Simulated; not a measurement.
# P8Li6, PBE: a self-consistent calculation at fixed positions

Program: an electronic-structure code (development build), plane waves with its own PAW datasets. The cell is a known structure type with other elements put in, then strained and with its atoms displaced. It was generated, and needn't be a real material.

## Input

Lengths are in Å, energies in eV and positions fractional. Keys for the starting density, mixing and convergence are left out.

```yaml
crystal:
  lattice:
    - [-3.676755, 3.775109, 3.529538]
    - [3.84695, -3.864783, 3.789407]
    - [3.388414, 3.576442, -3.619212]
  atoms:
    - { symbol: P, position: [0.158821, 0.160085, 0.143002] }
    - { symbol: P, position: [0.855412, 0.467543, 0.015144] }
    - { symbol: P, position: [0.504978, 0.977707, 0.297915] }
    - { symbol: P, position: [0.000173, 0.836866, 0.502135] }
    - { symbol: P, position: [0.347308, 0.544425, 0.051124] }
    - { symbol: P, position: [0.712005, 0.662001, 0.660098] }
    - { symbol: P, position: [0.027675, 0.348297, 0.536565] }
    - { symbol: P, position: [0.507307, 0.982771, 0.801048] }
    - { symbol: Li, position: [0.297943, 0.642582, 0.346818] }
    - { symbol: Li, position: [0.360443, 0.231723, 0.657436] }
    - { symbol: Li, position: [0.70455, 0.817233, 0.096845] }
    - { symbol: Li, position: [0.107314, 0.729743, 0.820481] }
    - { symbol: Li, position: [0.605871, 0.328199, 0.184581] }
    - { symbol: Li, position: [0.886129, 0.143136, 0.714585] }
kpoints:
  mp_grid: { grid: [4, 4, 4], shift: [0.0, 0.0, 0.0] }
magnetization:
  spin_polarized: false
scf:
  occupations: { method: fermi_dirac }
  lower_state_search: "off"
hamiltonian:
  pseudopotentials: { kind: paw }
  xc: pbe
basis:
  ecutwfc: 420
```

## Result

- Free energy: -7270.7287 eV per cell, -519.3378 eV per atom (its zero depends on the PAW datasets)
- Energy extrapolated to zero smearing: -7270.6321 eV per cell
- Valence electrons: 58
- k-points at the start of the run: 36
- Spin: not polarised

Electrons near each atom are the smooth valence density's integral over a sphere (radii in Å: P 1.39, Li 1.40). The spheres may overlap, only waves up to 11 Å⁻¹ are summed, and the values aren't ionic charges.

| Atom | Electrons |
|---|---|
| P 1 | 4.15 |
| P 2 | 4.32 |
| P 3 | 4.44 |
| P 4 | 4.38 |
| P 5 | 4.66 |
| P 6 | 4.30 |
| P 7 | 4.32 |
| P 8 | 4.32 |
| Li 9 | 3.88 |
| Li 10 | 3.07 |
| Li 11 | 3.32 |
| Li 12 | 3.55 |
| Li 13 | 3.28 |
| Li 14 | 3.52 |

Long-wave Fourier components of the smooth valence density, as its integral over the cell times exp(-iG·r), in electrons:

| h k l | d, Å | Re | Im |
|---|---|---|---|
| 1 -1 0 | 5.356 | -1.50 | 1.58 |
| 0 1 0 | 5.255 | -0.26 | 1.40 |
| 0 1 -1 | 5.235 | -2.37 | -1.93 |
| 1 0 0 | 5.122 | 0.05 | -0.27 |
| 1 0 -1 | 5.022 | -1.20 | -3.23 |
| 0 0 1 | 4.952 | 1.00 | 0.58 |
| 1 -1 1 | 3.667 | 1.02 | -0.15 |
| 1 1 -1 | 3.656 | 0.71 | 0.99 |
| 1 -1 -1 | 3.607 | -2.38 | 0.09 |
| 1 -2 1 | 3.115 | 3.42 | -4.59 |
| 1 -2 0 | 3.100 | 0.09 | 0.60 |
| 0 2 -1 | 3.091 | 0.81 | 2.12 |
| 2 -1 0 | 3.019 | 2.72 | 0.47 |
| 2 -1 -1 | 2.981 | 2.31 | 3.14 |

This state isn't known to be the ground state.
